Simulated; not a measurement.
# F12K2Nb2, r2SCAN: a self-consistent calculation at fixed positions

Program: an electronic-structure code (development build), plane waves with its own PAW datasets. The cell is disordered. It was generated, and needn't be a real material.

## Input

Lengths are in Å, energies in eV and positions fractional. Keys for the starting density, mixing and convergence are left out.

```yaml
crystal:
  lattice:
    - [7.21204, 1.618806, -1.460156]
    - [-0.197705, 5.995873, -0.363734]
    - [0.055856, -0.162059, 6.854547]
  atoms:
    - { symbol: F, position: [0.526875, 0.782966, 0.986582] }
    - { symbol: F, position: [0.411593, 0.550073, 0.822039] }
    - { symbol: F, position: [0.019111, 0.927842, 0.831943] }
    - { symbol: F, position: [0.294034, 0.681542, 0.263747] }
    - { symbol: F, position: [0.670737, 0.215562, 0.8002] }
    - { symbol: F, position: [0.628428, 0.46172, 0.026018] }
    - { symbol: F, position: [0.863289, 0.135797, 0.638856] }
    - { symbol: F, position: [0.868048, 0.802786, 0.590561] }
    - { symbol: F, position: [0.488849, 0.867768, 0.259772] }
    - { symbol: F, position: [0.284449, 0.4245, 0.574051] }
    - { symbol: F, position: [0.982637, 0.383937, 0.479292] }
    - { symbol: F, position: [0.605751, 0.048542, 0.535507] }
    - { symbol: K, position: [0.833277, 0.01898, 0.199612] }
    - { symbol: K, position: [0.071047, 0.437394, 0.932976] }
    - { symbol: Nb, position: [0.619588, 0.516074, 0.508018] }
    - { symbol: Nb, position: [0.271066, 0.974352, 0.587453] }
kpoints:
  mp_grid: { grid: [3, 3, 3], shift: [0.0, 0.0, 0.0] }
magnetization:
  spin_polarized: false
scf:
  occupations: { method: gaussian, width: 0.0954 }
  lower_state_search: "off"
hamiltonian:
  pseudopotentials: { kind: paw }
  xc: r2scan
basis:
  ecutwfc: 500
```

## Result

- Free energy: -21903.2140 eV per cell, -1368.9509 eV per atom (its zero depends on the PAW datasets)
- Energy extrapolated to zero smearing: -21903.1750 eV per cell
- Valence electrons: 128
- k-points at the start of the run: 14
- Spin: not polarised

Electrons near each atom are the smooth valence density's integral over a sphere (radii in Å: F 0.96, K 1.40, Nb 1.40). The spheres may overlap, only waves up to 11 Å⁻¹ are summed, and the values aren't ionic charges.

| Atom | Electrons |
|---|---|
| F 1 | 6.49 |
| F 2 | 6.51 |
| F 3 | 6.58 |
| F 4 | 6.58 |
| F 5 | 6.49 |
| F 6 | 6.51 |
| F 7 | 6.56 |
| F 8 | 6.55 |
| F 9 | 6.53 |
| F 10 | 6.55 |
| F 11 | 6.59 |
| F 12 | 6.54 |
| K 13 | 7.78 |
| K 14 | 7.77 |
| Nb 15 | 10.32 |
| Nb 16 | 10.40 |

Long-wave Fourier components of the smooth valence density, as its integral over the cell times exp(-iG·r), in electrons:

| h k l | d, Å | Re | Im |
|---|---|---|---|
| 1 0 0 | 7.271 | -11.7 | 9.03 |
| 0 0 1 | 6.722 | -19.1 | 18.7 |
| 0 1 0 | 5.888 | 0.13 | 5.29 |
| 1 0 -1 | 5.445 | -1.75 | -6.77 |
| 1 1 0 | 5.049 | 20.2 | -3.84 |
| 1 0 1 | 4.548 | -3.37 | 8.06 |
| 0 1 -1 | 4.541 | -19.2 | 6.60 |
| 1 1 -1 | 4.403 | 15.6 | -8.36 |
| 0 1 1 | 4.325 | 5.58 | 5.74 |
| 1 -1 0 | 4.215 | -3.01 | 20.5 |
| 1 1 1 | 3.749 | -1.73 | 6.83 |
| 1 -1 -1 | 3.687 | -7.74 | -4.17 |
| 2 0 0 | 3.636 | 5.69 | -0.24 |
| 2 0 -1 | 3.468 | 11.8 | -12.2 |

This state isn't known to be the ground state.
